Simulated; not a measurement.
# Na4Be2As4, r2SCANh: a self-consistent calculation at fixed positions

Program: an electronic-structure code (development build), plane waves with its own PAW datasets. The cell is a known structure type with other elements put in, at an estimated volume. It was generated, and needn't be a real material.

## Input

Lengths are in Å, energies in eV and positions fractional. Keys for the starting density, mixing and convergence are left out.

```yaml
crystal:
  lattice:
    - [0.0, 0.0, 5.724319]
    - [5.809992, -3.07197, 2.86216]
    - [5.809992, 3.07197, -2.86216]
  atoms:
    - { symbol: Na, position: [0.337, 0.0186, 0.6926] }
    - { symbol: Na, position: [0.663, 0.9814, 0.3074] }
    - { symbol: Na, position: [0.163, 0.6926, 0.0186] }
    - { symbol: Na, position: [0.837, 0.3074, 0.9814] }
    - { symbol: Be, position: [0.25, 0.5, 0.5] }
    - { symbol: Be, position: [0.75, 0.5, 0.5] }
    - { symbol: As, position: [0.3269, 0.7761, 0.4299] }
    - { symbol: As, position: [0.6731, 0.2239, 0.5701] }
    - { symbol: As, position: [0.1731, 0.4299, 0.7761] }
    - { symbol: As, position: [0.8269, 0.5701, 0.2239] }
kpoints:
  mp_grid: { grid: [3, 2, 2], shift: [0, 0, 0] }
magnetization:
  spin_polarized: false
scf:
  occupations: { method: cold, width: 0.0185 }
hamiltonian:
  pseudopotentials: { kind: paw }
  xc: r2scanh
basis:
  ecutwfc: 500
```

## Result

The hybrid ran on the mesh above. Its free energy and density were then corrected to a 4×4×4 mesh, by adding the change that an r2SCAN run showed between the two meshes.

- Free energy: -25599.4448 eV per cell, -2559.9445 eV per atom (its zero depends on the PAW datasets)
- Valence electrons: 100
- k-points at the start of the run: 6
- Spin: not polarised

Electrons near each atom are the smooth valence density's integral over a sphere (radii in Å: Na 1.40, Be 1.31, As 1.40). The spheres may overlap, only waves up to 11 Å⁻¹ are summed, and the values aren't ionic charges.

| Atom | Electrons |
|---|---|
| Na 1 | 8.28 |
| Na 2 | 8.28 |
| Na 3 | 8.28 |
| Na 4 | 8.28 |
| Be 5 | 2.54 |
| Be 6 | 2.54 |
| As 7 | 14.15 |
| As 8 | 14.15 |
| As 9 | 14.15 |
| As 10 | 14.15 |

Long-wave Fourier components of the smooth valence density, as its integral over the cell times exp(-iG·r), in electrons:

| h k l | d, Å | Re | Im |
|---|---|---|---|
| 0 1 1 | 5.810 | 9.71 | 0.00 |
| 0 0 1 | 5.431 | -12.1 | 0.00 |
| 0 1 0 | 5.431 | -12.1 | 0.00 |
| 1 0 -2 | 3.397 | -14.0 | 0.00 |
| 1 1 1 | 3.397 | -14.0 | 0.00 |
| 1 2 0 | 3.397 | 14.0 | 0.00 |
| 1 -1 -1 | 3.397 | 14.0 | 0.00 |
| 0 1 2 | 3.277 | -7.24 | 0.00 |
| 0 2 1 | 3.277 | -7.24 | 0.00 |
| 0 1 -1 | 3.072 | -34.5 | 0.00 |
| 0 2 2 | 2.905 | -55.5 | 0.00 |
| 2 1 -1 | 2.862 | 64.0 | 0.00 |
| 0 0 2 | 2.716 | -2.16 | 0.00 |
| 0 2 0 | 2.716 | -2.16 | 0.00 |

This state isn't known to be the ground state.
